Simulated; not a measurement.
# Ca2N, PBE: a self-consistent calculation at fixed positions

Program: an electronic-structure code (development build), plane waves with its own PAW datasets. The cell is strained, with displaced atoms. It was generated, and needn't be a real material.

## Input

Lengths are in Å, energies in eV and positions fractional. Keys for the starting density, mixing and convergence are left out.

```yaml
crystal:
  lattice:
    - [1.757307, 3.186801, -0.006262]
    - [-1.890617, 3.263768, 0.042262]
    - [-1.930784, 1.149813, 6.635657]
  atoms:
    - { symbol: Ca, position: [0.256733, 0.466067, 0.762281] }
    - { symbol: Ca, position: [0.743534, 0.470701, 0.227192] }
    - { symbol: "N", position: [0.084143, 0.012007, 0.99305] }
kpoints:
  mp_grid: { grid: [6, 6, 3], shift: [0.5, 0.5, 0.0] }
magnetization:
  spin_polarized: false
scf:
  occupations: { method: gaussian, width: 0.0841 }
  lower_state_search: "off"
hamiltonian:
  pseudopotentials: { kind: paw }
  xc: pbe
basis:
  ecutwfc: 420
```

## Result

- Free energy: -4019.0039 eV per cell, -1339.6680 eV per atom (its zero depends on the PAW datasets)
- Energy extrapolated to zero smearing: -4018.9992 eV per cell
- Valence electrons: 25
- k-points at the start of the run: 54
- Spin: not polarised

Electrons near each atom are the smooth valence density's integral over a sphere (radii in Å: Ca 1.40, N 1.02). The spheres may overlap, only waves up to 11 Å⁻¹ are summed, and the values aren't ionic charges.

| Atom | Electrons |
|---|---|
| Ca 1 | 8.47 |
| Ca 2 | 8.46 |
| N 3 | 4.59 |

Long-wave Fourier components of the smooth valence density, as the integral over the cell of the density times exp(-iG·r), in electrons:

| h k l | d, Å | Re | Im |
|---|---|---|---|
| 0 0 1 | 6.603 | 6.80 | 0.28 |
| 0 0 2 | 3.302 | -7.88 | -0.44 |
| 0 1 1 | 3.203 | 2.65 | -0.39 |
| 1 1 0 | 3.176 | 3.39 | -2.09 |
| 1 1 1 | 3.074 | -8.04 | -4.51 |
| 1 0 0 | 3.072 | 2.65 | -1.85 |
| 0 1 0 | 3.046 | -7.65 | -2.51 |
| 1 0 -1 | 2.989 | -8.28 | -1.50 |
| 0 1 2 | 2.741 | 13.1 | 2.70 |
| 1 1 -1 | 2.689 | 12.5 | -0.24 |
| 1 0 1 | 2.618 | 12.5 | -1.12 |
| 1 1 2 | 2.513 | 0.16 | -2.02 |
| 1 0 -2 | 2.471 | 0.57 | -1.49 |
| 0 1 -1 | 2.470 | 1.57 | -0.51 |

This state isn't known to be the ground state.
